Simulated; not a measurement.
# Sb4Se4I4, r2SCAN: a self-consistent calculation at fixed positions

Program: an electronic-structure code (development build), plane waves with its own PAW datasets. The cell is disordered. It was generated, and needn't be a real material.

## Input

Lengths are in Å, energies in eV and positions fractional. Keys for the starting density, mixing and convergence are left out.

```yaml
crystal:
  lattice:
    - [8.350629, 0.11721, 0.554644]
    - [-0.883478, 6.056134, -0.752314]
    - [0.279434, -1.421985, 8.175924]
  atoms:
    - { symbol: Sb, position: [0.538971, 0.662222, 0.429623] }
    - { symbol: Sb, position: [0.454776, 0.534517, 0.032849] }
    - { symbol: Sb, position: [0.907862, 0.4679, 0.325855] }
    - { symbol: Sb, position: [0.269085, 0.339946, 0.6673] }
    - { symbol: Se, position: [0.190103, 0.785552, 0.540823] }
    - { symbol: Se, position: [0.60758, 0.075794, 0.858638] }
    - { symbol: Se, position: [0.863069, 0.945654, 0.572264] }
    - { symbol: Se, position: [0.634492, 0.265376, 0.553023] }
    - { symbol: I, position: [0.978015, 0.201707, 0.933437] }
    - { symbol: I, position: [0.828039, 0.638702, 0.862426] }
    - { symbol: I, position: [0.130476, 0.060062, 0.296258] }
    - { symbol: I, position: [0.251642, 0.864816, 0.911837] }
kpoints:
  mp_grid: { grid: [2, 3, 3], shift: [0.0, 0.0, 0.5] }
magnetization:
  spin_polarized: false
scf:
  occupations: { method: fermi_dirac, width: 0.018 }
  lower_state_search: "off"
hamiltonian:
  pseudopotentials: { kind: paw }
  xc: r2scan
basis:
  ecutwfc: 500
```

## Result

- Free energy: -78014.7440 eV per cell, -6501.2287 eV per atom (its zero depends on the PAW datasets)
- Energy extrapolated to zero smearing: -78014.7384 eV per cell
- Valence electrons: 192
- k-points at the start of the run: 10
- Spin: not polarised

Electrons near each atom are the smooth valence density's integral over a sphere (radii in Å: Sb 1.40, Se 1.40, I 1.40). The spheres may overlap, only waves up to 11 Å⁻¹ are summed, and the values aren't ionic charges.

| Atom | Electrons |
|---|---|
| Sb 1 | 12.78 |
| Sb 2 | 12.77 |
| Sb 3 | 12.75 |
| Sb 4 | 12.74 |
| Se 5 | 14.75 |
| Se 6 | 14.69 |
| Se 7 | 14.75 |
| Se 8 | 14.70 |
| I 9 | 15.00 |
| I 10 | 14.98 |
| I 11 | 15.01 |
| I 12 | 14.99 |

Long-wave Fourier components of the smooth valence density, as the integral over the cell of the density times exp(-iG·r), in electrons:

| h k l | d, Å | Re | Im |
|---|---|---|---|
| 1 0 0 | 8.276 | 10.4 | 0.46 |
| 0 0 1 | 7.925 | -11.5 | 29.5 |
| 1 0 1 | 5.901 | -9.07 | -11.4 |
| 0 1 0 | 5.857 | 7.87 | 1.09 |
| 1 0 -1 | 5.561 | 5.53 | 4.14 |
| 0 1 -1 | 5.518 | -3.23 | -16.7 |
| 1 -1 0 | 5.062 | 6.00 | -7.58 |
| 1 -1 1 | 4.944 | -4.24 | -2.07 |
| 1 1 0 | 4.542 | 28.3 | -12.2 |
| 1 1 -1 | 4.304 | 24.5 | -11.9 |
| 0 1 1 | 4.177 | 1.41 | 8.42 |
| 2 0 0 | 4.138 | -5.71 | -6.43 |
| 0 0 2 | 3.962 | 32.5 | 31.0 |
| 0 1 -2 | 3.824 | 11.0 | 10.9 |

This state isn't known to be the ground state.
